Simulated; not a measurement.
# S2Tl4, a composed functional: a self-consistent calculation at fixed positions

Program: an electronic-structure code (development build), plane waves with its own PAW datasets. The cell matches entry 1537310 of the Crystallography Open Database, at 1.002 times its volume per atom.

## Input

Lengths are in Å, energies in eV and positions fractional. Keys for the starting density, mixing and convergence are left out.

```yaml
crystal:
  lattice:
    - [6.17507, 0.0, 0.0]
    - [-3.087535, 5.347771, 0.0]
    - [0.0, 0.0, 8.066623]
  atoms:
    - { symbol: S, position: [0.3333, 0.6667, 0.25] }
    - { symbol: S, position: [0.6666, 0.3333, 0.75] }
    - { symbol: Tl, position: [0.0, 0.0, 0.0] }
    - { symbol: Tl, position: [0.0, 0.0, 0.5] }
    - { symbol: Tl, position: [0.6667, 0.3333, 0.25] }
    - { symbol: Tl, position: [0.3334, 0.6667, 0.75] }
kpoints:
  mp_grid: { grid: [2, 2, 1], shift: [0, 0, 0] }
magnetization:
  spin_polarized: false
scf:
  occupations: { method: methfessel_paxton, width: 0.0133 }
hamiltonian:
  pseudopotentials: { kind: paw }
  xc:
    exchange: pbe
    correlation: pbe
    exx: [{ coeff: 0.18, omega: 0.475 }, { coeff: 0.04 }]
basis:
  ecutwfc: 420
```

## Result

The hybrid ran on the mesh above. Its free energy and density were then corrected to a 4×4×3 mesh, by adding the change that a PBE run showed between the two meshes.

- Free energy: -47588.1498 eV per cell, -7931.3583 eV per atom (its zero depends on the PAW datasets)
- Valence electrons: 64
- k-points at the start of the run: 3
- Spin: not polarised

Electrons near each atom are the smooth valence density's integral over a sphere (radii in Å: S 1.32, Tl 1.40). The spheres may overlap, only waves up to 11 Å⁻¹ are summed, and the values aren't ionic charges.

| Atom | Electrons |
|---|---|
| S 1 | 4.98 |
| S 2 | 4.98 |
| Tl 3 | 11.07 |
| Tl 4 | 11.07 |
| Tl 5 | 11.08 |
| Tl 6 | 11.08 |

Long-wave Fourier components of the smooth valence density, as its integral over the cell times exp(-iG·r), in electrons:

| h k l | d, Å | Re | Im |
|---|---|---|---|
| 0 1 0 | 5.348 | 5.23 | 0.00 |
| 1 0 0 | 5.348 | 5.22 | 0.00 |
| 1 -1 0 | 5.348 | 5.22 | 0.00 |
| 0 1 1 | 4.457 | -8.77 | 0.00 |
| 0 1 -1 | 4.457 | 8.77 | 0.00 |
| 1 0 1 | 4.457 | 8.76 | -0.01 |
| 1 0 -1 | 4.457 | -8.76 | 0.01 |
| 1 -1 1 | 4.457 | -8.76 | 0.01 |
| 1 -1 -1 | 4.457 | 8.76 | -0.01 |
| 0 0 2 | 4.033 | -7.88 | 0.00 |
| 0 1 2 | 3.220 | 25.1 | 0.00 |
| 0 1 -2 | 3.220 | 25.1 | 0.00 |
| 1 0 2 | 3.220 | 25.1 | 0.00 |
| 1 0 -2 | 3.220 | 25.1 | 0.00 |

This state isn't known to be the ground state.
